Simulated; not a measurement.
# Sn8Sr2, a composed functional: a self-consistent calculation at fixed positions

Program: an electronic-structure code (development build), plane waves with its own PAW datasets. The cell is strained, with displaced atoms. It was generated, and needn't be a real material.

## Input

Lengths are in Å, energies in eV and positions fractional. Keys for the starting density, mixing and convergence are left out.

```yaml
crystal:
  lattice:
    - [4.731566, -0.036361, -3.1e-05]
    - [2.434176, -8.530086, -0.095554]
    - [4.7e-05, -0.077656, -7.018675]
  atoms:
    - { symbol: Sn, position: [0.228342, 0.563233, 0.954424] }
    - { symbol: Sn, position: [0.834899, 0.383833, 0.419565] }
    - { symbol: Sn, position: [0.812604, 0.384264, 0.052425] }
    - { symbol: Sn, position: [0.219423, 0.590057, 0.548928] }
    - { symbol: Sn, position: [0.549519, 0.814379, 0.786036] }
    - { symbol: Sn, position: [0.500034, 0.184393, 0.22535] }
    - { symbol: Sn, position: [0.024016, 0.96566, 0.002197] }
    - { symbol: Sn, position: [0.062098, 0.023444, 0.470953] }
    - { symbol: Sr, position: [0.381287, 0.237234, 0.787357] }
    - { symbol: Sr, position: [0.635641, 0.751371, 0.265102] }
kpoints:
  mp_grid: { grid: [4, 2, 3], shift: [0.5, 0.5, 0.0] }
magnetization:
  spin_polarized: false
scf:
  occupations: { method: fermi_dirac }
  lower_state_search: "off"
hamiltonian:
  pseudopotentials: { kind: paw }
  xc: { exchange: { slater: 0.24, pbe: 0.76 }, correlation: lyp }
basis:
  ecutwfc: 420
```

## Result

- Free energy: -54796.1085 eV per cell, -5479.6108 eV per atom (its zero depends on the PAW datasets)
- Energy extrapolated to zero smearing: -54796.0194 eV per cell
- Valence electrons: 132
- k-points at the start of the run: 12
- Spin: not polarised

Electrons near each atom are the smooth valence density's integral over a sphere (radii in Å: Sn 1.40, Sr 1.40). The spheres may overlap, only waves up to 11 Å⁻¹ are summed, and the values aren't ionic charges.

| Atom | Electrons |
|---|---|
| Sn 1 | 12.36 |
| Sn 2 | 12.41 |
| Sn 3 | 12.50 |
| Sn 4 | 12.29 |
| Sn 5 | 12.21 |
| Sn 6 | 12.30 |
| Sn 7 | 12.24 |
| Sn 8 | 12.19 |
| Sr 9 | 8.13 |
| Sr 10 | 8.08 |

Long-wave Fourier components of the smooth valence density, as the integral over the cell of the density times exp(-iG·r), in electrons:

| h k l | d, Å | Re | Im |
|---|---|---|---|
| 0 1 0 | 8.510 | -5.67 | -4.32 |
| 0 0 1 | 7.017 | 7.03 | -5.54 |
| 0 1 1 | 5.474 | -15.4 | -0.60 |
| 0 1 -1 | 5.356 | 16.1 | 1.12 |
| 1 1 0 | 4.577 | 10.8 | -3.19 |
| 1 0 0 | 4.540 | 3.31 | -3.94 |
| 0 2 0 | 4.255 | 6.45 | 4.15 |
| 1 1 1 | 3.844 | -6.41 | 2.65 |
| 1 1 -1 | 3.824 | 4.85 | 10.6 |
| 1 0 -1 | 3.822 | -22.1 | 6.75 |
| 1 0 1 | 3.801 | 12.5 | -1.66 |
| 0 2 1 | 3.675 | -1.89 | 9.99 |
| 1 2 0 | 3.662 | 4.76 | -7.56 |
| 1 -1 0 | 3.606 | -7.84 | 2.41 |

This state isn't known to be the ground state.
